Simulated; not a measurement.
# Li3LaBi2, PBEsol: a self-consistent calculation at fixed positions

Program: an electronic-structure code (development build), plane waves with its own PAW datasets. The cell matches entry 2020120 of the Crystallography Open Database, at 0.987 times its volume per atom.

## Input

Lengths are in Å, energies in eV and positions fractional. Keys for the starting density, mixing and convergence are left out.

```yaml
crystal:
  lattice:
    - [4.680019, 0.0, 0.0]
    - [-2.34001, 4.05302, 0.0]
    - [0.0, 0.0, 7.509435]
  atoms:
    - { symbol: Li, position: [0.3333, 0.6667, 0.646] }
    - { symbol: Li, position: [0.6667, 0.3333, 0.354] }
    - { symbol: Li, position: [0.0, 0.0, 0.5] }
    - { symbol: La, position: [0.0, 0.0, 0.0] }
    - { symbol: Bi, position: [0.3333, 0.6667, 0.25575] }
    - { symbol: Bi, position: [0.6667, 0.3333, 0.74425] }
kpoints:
  mp_grid: { grid: [5, 5, 3], shift: [0.0, 0.0, 0.0] }
magnetization:
  spin_polarized: false
scf:
  occupations: { method: fermi_dirac }
  lower_state_search: "off"
hamiltonian:
  pseudopotentials: { kind: paw }
  xc: pbesol
basis:
  ecutwfc: 420
```

## Result

- Free energy: -31258.8592 eV per cell, -5209.8099 eV per atom (its zero depends on the PAW datasets)
- Energy extrapolated to zero smearing: -31258.8505 eV per cell
- Valence electrons: 50
- k-points at the start of the run: 24
- Spin: not polarised

Electrons near each atom are the smooth valence density's integral over a sphere (radii in Å: Li 1.40, La 1.40, Bi 1.40). The spheres may overlap, only waves up to 11 Å⁻¹ are summed, and the values aren't ionic charges.

| Atom | Electrons |
|---|---|
| Li 1 | 2.76 |
| Li 2 | 2.76 |
| Li 3 | 2.51 |
| La 4 | 8.17 |
| Bi 5 | 13.04 |
| Bi 6 | 13.04 |

Long-wave Fourier components of the smooth valence density, as its integral over the cell times exp(-iG·r), in electrons:

| h k l | d, Å | Re | Im |
|---|---|---|---|
| 0 0 1 | 7.509 | 2.19 | 0.00 |
| 1 0 0 | 4.053 | -4.45 | 0.00 |
| 0 1 0 | 4.053 | -4.45 | 0.00 |
| 1 -1 0 | 4.053 | -4.47 | 0.00 |
| 0 0 2 | 3.755 | -13.1 | 0.00 |
| 1 0 1 | 3.567 | -8.76 | 0.00 |
| 1 0 -1 | 3.567 | 18.2 | 0.00 |
| 0 1 1 | 3.567 | 18.2 | 0.00 |
| 0 1 -1 | 3.567 | -8.76 | 0.00 |
| 1 -1 1 | 3.567 | 18.2 | 0.00 |
| 1 -1 -1 | 3.567 | -8.76 | 0.00 |
| 0 1 2 | 2.754 | 14.8 | 0.00 |
| 0 1 -2 | 2.754 | 10.6 | 0.00 |
| 1 0 2 | 2.754 | 10.6 | 0.00 |

This state isn't known to be the ground state.
